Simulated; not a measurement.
# ZnCa2N2, HSE06: a self-consistent calculation at fixed positions

Program: an electronic-structure code (development build), plane waves with its own PAW datasets. The cell is strained, with displaced atoms. It was generated, and needn't be a real material.

## Input

Lengths are in Å, energies in eV and positions fractional. Keys for the starting density, mixing and convergence are left out.

```yaml
crystal:
  lattice:
    - [-0.017659, 3.583557, 0.005571]
    - [3.653428, -0.017659, -0.031963]
    - [1.874337, 1.773109, -6.518625]
  atoms:
    - { symbol: Zn, position: [0.030176, 0.928652, 0.003696] }
    - { symbol: Ca, position: [0.326251, 0.336117, 0.325242] }
    - { symbol: Ca, position: [0.634476, 0.684546, 0.701946] }
    - { symbol: "N", position: [0.157975, 0.146995, 0.698296] }
    - { symbol: "N", position: [0.827738, 0.868983, 0.316349] }
kpoints:
  mp_grid: { grid: [3, 3, 2], shift: [0, 0, 0] }
magnetization:
  spin_polarized: false
scf:
  occupations: { method: fermi_dirac }
hamiltonian:
  pseudopotentials: { kind: paw }
  xc: hse06
basis:
  ecutwfc: 420
```

## Result

The hybrid ran on the mesh above. Its free energy and density were then corrected to a 5×5×3 mesh, by adding the change that a PBE run showed between the two meshes.

- Free energy: -7724.1700 eV per cell, -1544.8340 eV per atom (its zero depends on the PAW datasets)
- Valence electrons: 42
- k-points at the start of the run: 10
- Spin: not polarised

Electrons near each atom are the smooth valence density's integral over a sphere (radii in Å: Zn 1.40, Ca 1.40, N 1.02). The spheres may overlap, only waves up to 11 Å⁻¹ are summed, and the values aren't ionic charges.

| Atom | Electrons |
|---|---|
| Zn 1 | 11.41 |
| Ca 2 | 8.53 |
| Ca 3 | 8.52 |
| N 4 | 4.72 |
| N 5 | 4.68 |

Long-wave Fourier components of the smooth valence density, as the integral over the cell of the density times exp(-iG·r), in electrons:

| h k l | d, Å | Re | Im |
|---|---|---|---|
| 0 0 1 | 6.505 | 0.91 | 0.44 |
| 0 1 1 | 3.533 | 4.02 | 4.63 |
| 0 1 0 | 3.501 | 7.55 | 4.06 |
| 1 0 0 | 3.457 | 5.87 | -2.41 |
| 1 0 1 | 3.452 | 6.87 | -2.16 |
| 0 0 2 | 3.252 | -5.58 | 1.59 |
| 0 1 2 | 2.818 | 10.9 | 1.74 |
| 0 1 -1 | 2.770 | 11.6 | 3.89 |
| 1 0 -1 | 2.766 | 11.7 | 0.22 |
| 1 0 2 | 2.758 | 12.0 | -2.08 |
| 1 -1 0 | 2.571 | 21.4 | -2.26 |
| 1 1 1 | 2.546 | 22.8 | 1.24 |
| 1 -1 -1 | 2.402 | 0.93 | -5.26 |
| 1 -1 1 | 2.379 | 0.24 | -4.95 |

This state isn't known to be the ground state.
